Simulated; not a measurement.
# KCd15S16, r2SCAN: a self-consistent calculation at fixed positions

Program: an electronic-structure code (development build), plane waves with its own PAW datasets. The cell is a crystal's, with a point defect. It was generated, and needn't be a real material.

## Input

Lengths are in Å, energies in eV and positions fractional. Keys for the starting density, mixing and convergence are left out.

```yaml
crystal:
  lattice:
    - [-5.86921344, 5.86921344, 5.86921344]
    - [5.86921344, -5.86921344, 5.86921344]
    - [5.86921344, 5.86921344, -5.86921344]
  atoms:
    - { symbol: K, position: [0.0, 0.0, 0.0] }
    - { symbol: Cd, position: [0.0, 0.25, 0.75] }
    - { symbol: Cd, position: [0.0, 0.5, 0.5] }
    - { symbol: Cd, position: [0.0, 0.75, 0.25] }
    - { symbol: Cd, position: [0.25, 0.0, 0.75] }
    - { symbol: Cd, position: [0.25, 0.25, 0.5] }
    - { symbol: Cd, position: [0.25, 0.5, 0.25] }
    - { symbol: Cd, position: [0.25, 0.75, 0.0] }
    - { symbol: Cd, position: [0.5, 0.0, 0.5] }
    - { symbol: Cd, position: [0.5, 0.25, 0.25] }
    - { symbol: Cd, position: [0.5, 0.5, 0.0] }
    - { symbol: Cd, position: [0.5, 0.75, 0.75] }
    - { symbol: Cd, position: [0.75, 0.0, 0.25] }
    - { symbol: Cd, position: [0.75, 0.25, 0.0] }
    - { symbol: Cd, position: [0.75, 0.5, 0.75] }
    - { symbol: Cd, position: [0.75, 0.75, 0.5] }
    - { symbol: S, position: [0.249659173, 0.249659173, 0.249659173], spin: 0.25 }
    - { symbol: S, position: [0.25, 0.5, 0.0] }
    - { symbol: S, position: [0.25, 0.75, 0.75] }
    - { symbol: S, position: [0.25, 0.0, 0.5] }
    - { symbol: S, position: [0.5, 0.25, 0.0] }
    - { symbol: S, position: [0.5, 0.5, 0.75] }
    - { symbol: S, position: [0.5, 0.75, 0.5] }
    - { symbol: S, position: [0.5, 0.0, 0.25] }
    - { symbol: S, position: [0.75, 0.25, 0.75] }
    - { symbol: S, position: [0.75, 0.5, 0.5] }
    - { symbol: S, position: [0.75, 0.75, 0.25] }
    - { symbol: S, position: [0.750340827, 0.0, 0.0], spin: 0.25 }
    - { symbol: S, position: [0.0, 0.25, 0.5] }
    - { symbol: S, position: [0.0, 0.5, 0.25] }
    - { symbol: S, position: [0.0, 0.750340827, 0.0], spin: 0.25 }
    - { symbol: S, position: [0.0, 0.0, 0.750340827], spin: 0.25 }
kpoints:
  mp_grid: { grid: [2, 2, 2], shift: [0.5, 0.5, 0.5] }
magnetization:
  spin_polarized: true
scf:
  occupations: { method: fermi_dirac, width: 0.0472 }
hamiltonian:
  pseudopotentials: { kind: paw }
  xc: r2scan
basis:
  ecutwfc: 500
```

## Result

- Free energy: -140081.1887 eV per cell, -4377.5371 eV per atom (its zero depends on the PAW datasets)
- Energy extrapolated to zero smearing: -140081.1411 eV per cell
- Valence electrons: 405
- k-points at the start of the run: 2
- Spin: collinear

Electrons near each atom are the smooth valence density's integral over a sphere (radii in Å: K 1.40, Cd 1.40, S 1.32). The spheres may overlap, only waves up to 11 Å⁻¹ are summed, and the values aren't ionic charges. The spin moments are the program's own, from other spheres that don't overlap.

| Atom | Electrons | Spin moment, μB |
|---|---|---|
| K 1 | 8.21 | 0.02 |
| Cd 2 | 18.73 | 0.00 |
| Cd 3 | 18.73 | 0.00 |
| Cd 4 | 18.73 | 0.00 |
| Cd 5 | 18.73 | 0.00 |
| Cd 6 | 18.73 | 0.00 |
| Cd 7 | 18.73 | 0.00 |
| Cd 8 | 18.73 | 0.00 |
| Cd 9 | 18.73 | 0.00 |
| Cd 10 | 18.73 | 0.00 |
| Cd 11 | 18.73 | 0.00 |
| Cd 12 | 18.73 | 0.00 |
| Cd 13 | 18.73 | 0.00 |
| Cd 14 | 18.73 | 0.00 |
| Cd 15 | 18.73 | 0.00 |
| Cd 16 | 18.73 | 0.00 |
| S 17 | 5.38 | 0.09 |
| S 18 | 5.38 | 0.02 |
| S 19 | 5.38 | 0.02 |
| S 20 | 5.38 | 0.02 |
| S 21 | 5.38 | 0.02 |
| S 22 | 5.38 | 0.02 |
| S 23 | 5.38 | 0.02 |
| S 24 | 5.38 | 0.02 |
| S 25 | 5.38 | 0.02 |
| S 26 | 5.38 | 0.02 |
| S 27 | 5.38 | 0.02 |
| S 28 | 5.38 | 0.09 |
| S 29 | 5.38 | 0.02 |
| S 30 | 5.38 | 0.02 |
| S 31 | 5.38 | 0.09 |
| S 32 | 5.38 | 0.09 |

Long-wave Fourier components of the smooth valence density, as its integral over the cell times exp(-iG·r), in electrons:

| h k l | d, Å | Re | Im |
|---|---|---|---|
| 0 0 1 | 8.300 | -10.5 | 0.00 |
| 0 1 0 | 8.300 | -10.5 | 0.00 |
| 0 1 -1 | 8.300 | -10.5 | 0.00 |
| 1 0 0 | 8.300 | -10.5 | 0.00 |
| 1 0 -1 | 8.300 | -10.5 | 0.00 |
| 1 -1 0 | 8.300 | -10.5 | 0.00 |
| 1 1 -1 | 5.869 | -10.2 | 0.00 |
| 1 -1 1 | 5.869 | -10.2 | 0.00 |
| 1 -1 -1 | 5.869 | -10.2 | 0.00 |
| 0 1 1 | 4.792 | -9.80 | 0.08 |
| 0 1 -2 | 4.792 | -9.80 | 0.08 |
| 1 0 1 | 4.792 | -9.80 | 0.08 |
| 1 0 -2 | 4.792 | -9.80 | 0.08 |
| 1 -2 0 | 4.792 | -9.80 | 0.08 |

This state isn't known to be the ground state.
